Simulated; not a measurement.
# Se2AsAg, a composed functional: a self-consistent calculation at fixed positions

Program: an electronic-structure code (development build), plane waves with its own PAW datasets. The cell is a crystal's, with a point defect. It was generated, and needn't be a real material.

## Input

Lengths are in Å, energies in eV and positions fractional. Keys for the starting density, mixing and convergence are left out.

```yaml
crystal:
  lattice:
    - [3.87942, 0.005275, -0.00676]
    - [-1.935142, 3.34573, 0.011853]
    - [-1.949915, 1.130455, 6.741173]
  atoms:
    - { symbol: Se, position: [0.563999, 0.525157, 0.53776] }
    - { symbol: As, position: [0.003045, 0.930582, 0.063464] }
    - { symbol: Ag, position: [0.401739, 0.792267, 0.815119] }
    - { symbol: Se, position: [0.739781, 0.275794, 0.223419] }
kpoints:
  mp_grid: { grid: [5, 5, 3], shift: [0.5, 0.5, 0.5] }
magnetization:
  spin_polarized: false
scf:
  occupations: { method: gaussian, width: 0.0273 }
  lower_state_search: "off"
hamiltonian:
  pseudopotentials: { kind: paw }
  xc: { exchange: pbe, correlation: vwn5 }
basis:
  ecutwfc: 420
```

## Result

- Free energy: -23551.2771 eV per cell, -5887.8193 eV per atom (its zero depends on the PAW datasets)
- Energy extrapolated to zero smearing: -23551.2761 eV per cell
- Valence electrons: 66
- k-points at the start of the run: 38
- Spin: not polarised

Electrons near each atom are the smooth valence density's integral over a sphere (radii in Å: Se 1.40, As 1.40, Ag 1.40). The spheres may overlap, only waves up to 11 Å⁻¹ are summed, and the values aren't ionic charges.

| Atom | Electrons |
|---|---|
| Se 1 | 14.83 |
| As 2 | 14.26 |
| Ag 3 | 18.05 |
| Se 4 | 15.07 |

Long-wave Fourier components of the smooth valence density, as the integral over the cell of the density times exp(-iG·r), in electrons:

| h k l | d, Å | Re | Im |
|---|---|---|---|
| 0 0 1 | 6.735 | 7.54 | -0.28 |
| 0 0 2 | 3.367 | -2.30 | -6.82 |
| 1 0 0 | 3.315 | -11.7 | 8.02 |
| 1 -1 -1 | 3.311 | 3.48 | 0.96 |
| 0 1 0 | 3.301 | -0.02 | 7.94 |
| 1 0 -1 | 3.189 | -1.64 | 10.0 |
| 0 1 1 | 3.183 | -0.66 | 4.25 |
| 1 -1 0 | 3.177 | -0.77 | -1.45 |
| 1 -1 -2 | 2.801 | 41.4 | 6.04 |
| 1 0 1 | 2.797 | 29.6 | -19.4 |
| 0 1 -1 | 2.784 | 38.3 | 6.26 |
| 0 1 2 | 2.585 | -11.1 | 7.06 |
| 1 0 -2 | 2.584 | -4.43 | 7.32 |
| 1 -1 1 | 2.573 | -16.4 | 1.65 |

This state isn't known to be the ground state.
